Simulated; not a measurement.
# O8Fe2Na4, r2SCAN: a self-consistent calculation at fixed positions

Program: an electronic-structure code (development build), plane waves with its own PAW datasets. The cell is a slab in vacuum. It was generated, and needn't be a real material.

## Input

Lengths are in Å, energies in eV and positions fractional. Keys for the starting density, mixing and convergence are left out.

```yaml
crystal:
  lattice:
    - [6.259867, 0.0, 0.0]
    - [-3.137686, -5.421407, 0.0]
    - [0.0, 0.0, 17.937142]
  atoms:
    - { symbol: O, position: [0.301646, 0.746741, 0.038979] }
    - { symbol: O, position: [0.490739, 0.568312, 0.173994] }
    - { symbol: O, position: [0.309342, 0.194002, 0.040362] }
    - { symbol: O, position: [0.784689, 0.701113, 0.047397] }
    - { symbol: O, position: [0.7499, 0.190426, 0.038486] }
    - { symbol: O, position: [0.940113, 0.014031, 0.172466] }
    - { symbol: O, position: [0.452887, 0.037394, 0.164701] }
    - { symbol: O, position: [0.941205, 0.567977, 0.170977] }
    - { symbol: Fe, position: [0.468491, 0.043111, 0.070753] }
    - { symbol: Fe, position: [0.776723, 0.695588, 0.14163] }
    - { symbol: Na, position: [0.288661, 0.71286, 0.248668] }
    - { symbol: Na, position: [0.789385, 0.206193, 0.248183] }
    - { symbol: Na, position: [0.287857, 0.211274, 0.248653] }
    - { symbol: Na, position: [0.118082, 0.374838, 0.103913] }
kpoints:
  mp_grid: { grid: [4, 4, 1], shift: [0.0, 0.0, 0.0] }
magnetization:
  spin_polarized: false
scf:
  occupations: { method: cold, width: 0.0425 }
  lower_state_search: "off"
hamiltonian:
  pseudopotentials: { kind: paw }
  xc: r2scan
basis:
  ecutwfc: 500
```

## Result

- Free energy: -19465.4954 eV per cell, -1390.3925 eV per atom (its zero depends on the PAW datasets)
- Energy extrapolated to zero smearing: -19465.4934 eV per cell
- Valence electrons: 116
- k-points at the start of the run: 10
- Spin: not polarised

Electrons near each atom are the smooth valence density's integral over a sphere (radii in Å: O 0.95, Fe 1.40, Na 1.40). The spheres may overlap, only waves up to 11 Å⁻¹ are summed, and the values aren't ionic charges.

| Atom | Electrons |
|---|---|
| O 1 | 5.49 |
| O 2 | 5.69 |
| O 3 | 5.45 |
| O 4 | 5.45 |
| O 5 | 5.57 |
| O 6 | 5.59 |
| O 7 | 5.66 |
| O 8 | 5.67 |
| Fe 9 | 18.11 |
| Fe 10 | 18.04 |
| Na 11 | 8.34 |
| Na 12 | 8.32 |
| Na 13 | 8.32 |
| Na 14 | 8.45 |

Long-wave Fourier components of the smooth valence density, as its integral over the cell times exp(-iG·r), in electrons:

| h k l | d, Å | Re | Im |
|---|---|---|---|
| 0 0 1 | 17.937 | 66.2 | -77.9 |
| 0 0 2 | 8.969 | -9.14 | -66.8 |
| 0 0 3 | 5.979 | -20.1 | -17.7 |
| 1 -1 0 | 5.425 | -7.50 | -5.57 |
| 0 1 0 | 5.421 | 8.38 | -0.37 |
| 1 0 0 | 5.418 | -10.3 | 0.68 |
| 1 -1 1 | 5.192 | -6.47 | -5.28 |
| 1 -1 -1 | 5.192 | -3.50 | -8.62 |
| 0 1 1 | 5.189 | 7.98 | -0.06 |
| 0 1 -1 | 5.189 | 6.84 | 4.03 |
| 1 0 1 | 5.186 | -8.14 | 6.40 |
| 1 0 -1 | 5.186 | -9.86 | -0.01 |
| 1 -1 2 | 4.642 | -12.7 | -7.75 |
| 1 -1 -2 | 4.642 | 0.50 | -3.42 |

This state isn't known to be the ground state.
